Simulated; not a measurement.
# NaCa2RePb6, a composed functional: a self-consistent calculation at fixed positions

Program: an electronic-structure code (development build), plane waves with its own PAW datasets. The cell is a known structure type with other elements put in, at an estimated volume. It was generated, and needn't be a real material.

## Input

Lengths are in Å, energies in eV and positions fractional. Keys for the starting density, mixing and convergence are left out.

```yaml
crystal:
  lattice:
    - [0.0, 5.028121, 5.028121]
    - [5.028121, 0.0, 5.028121]
    - [5.028121, 5.028121, 0.0]
  atoms:
    - { symbol: Na, position: [0.5, 0.5, 0.5] }
    - { symbol: Ca, position: [0.25, 0.25, 0.25] }
    - { symbol: Ca, position: [0.75, 0.75, 0.75] }
    - { symbol: Re, position: [0.0, 0.0, 0.0] }
    - { symbol: Pb, position: [0.776, 0.224, 0.224] }
    - { symbol: Pb, position: [0.224, 0.776, 0.224] }
    - { symbol: Pb, position: [0.224, 0.776, 0.776] }
    - { symbol: Pb, position: [0.776, 0.224, 0.776] }
    - { symbol: Pb, position: [0.224, 0.224, 0.776] }
    - { symbol: Pb, position: [0.776, 0.776, 0.224] }
kpoints:
  mp_grid: { grid: [2, 2, 2], shift: [0, 0, 0] }
magnetization:
  spin_polarized: false
scf:
  occupations: { method: fermi_dirac }
hamiltonian:
  pseudopotentials: { kind: paw }
  xc:
    exchange: pbe
    correlation: pbe
    exx: { coeff: 0.416, omega: 0.156 }
basis:
  ecutwfc: 420
```

## Result

The hybrid ran on the mesh above. Its free energy and density were then corrected to a 3×3×3 mesh, by adding the change that a PBE run showed between the two meshes.

- Free energy: -87453.9552 eV per cell, -8745.3955 eV per atom (its zero depends on the PAW datasets)
- Valence electrons: 128
- k-points at the start of the run: 3
- Spin: not polarised

Electrons near each atom are the smooth valence density's integral over a sphere (radii in Å: Na 1.40, Ca 1.40, Re 1.40, Pb 1.40). The spheres may overlap, only waves up to 11 Å⁻¹ are summed, and the values aren't ionic charges.

| Atom | Electrons |
|---|---|
| Na 1 | 8.69 |
| Ca 2 | 8.30 |
| Ca 3 | 8.30 |
| Re 4 | 15.88 |
| Pb 5 | 12.48 |
| Pb 6 | 12.48 |
| Pb 7 | 12.48 |
| Pb 8 | 12.48 |
| Pb 9 | 12.48 |
| Pb 10 | 12.48 |

Long-wave Fourier components of the smooth valence density, as its integral over the cell times exp(-iG·r), in electrons:

| h k l | d, Å | Re | Im |
|---|---|---|---|
| 0 1 0 | 5.806 | 15.8 | 0.00 |
| 1 0 0 | 5.806 | 15.8 | 0.00 |
| 1 1 1 | 5.806 | 15.8 | 0.00 |
| 0 0 1 | 5.806 | 15.8 | 0.00 |
| 0 1 1 | 5.028 | 27.9 | 0.00 |
| 1 0 1 | 5.028 | 27.9 | 0.00 |
| 1 1 0 | 5.028 | 27.9 | 0.00 |
| 1 1 2 | 3.555 | 13.8 | 0.00 |
| 1 2 1 | 3.555 | 13.8 | 0.00 |
| 1 -1 0 | 3.555 | 13.8 | 0.00 |
| 2 1 1 | 3.555 | 13.8 | 0.00 |
| 0 1 -1 | 3.555 | 13.8 | 0.00 |
| 1 0 -1 | 3.555 | 13.8 | 0.00 |
| 2 2 1 | 3.032 | -0.18 | 0.00 |

This state isn't known to be the ground state.
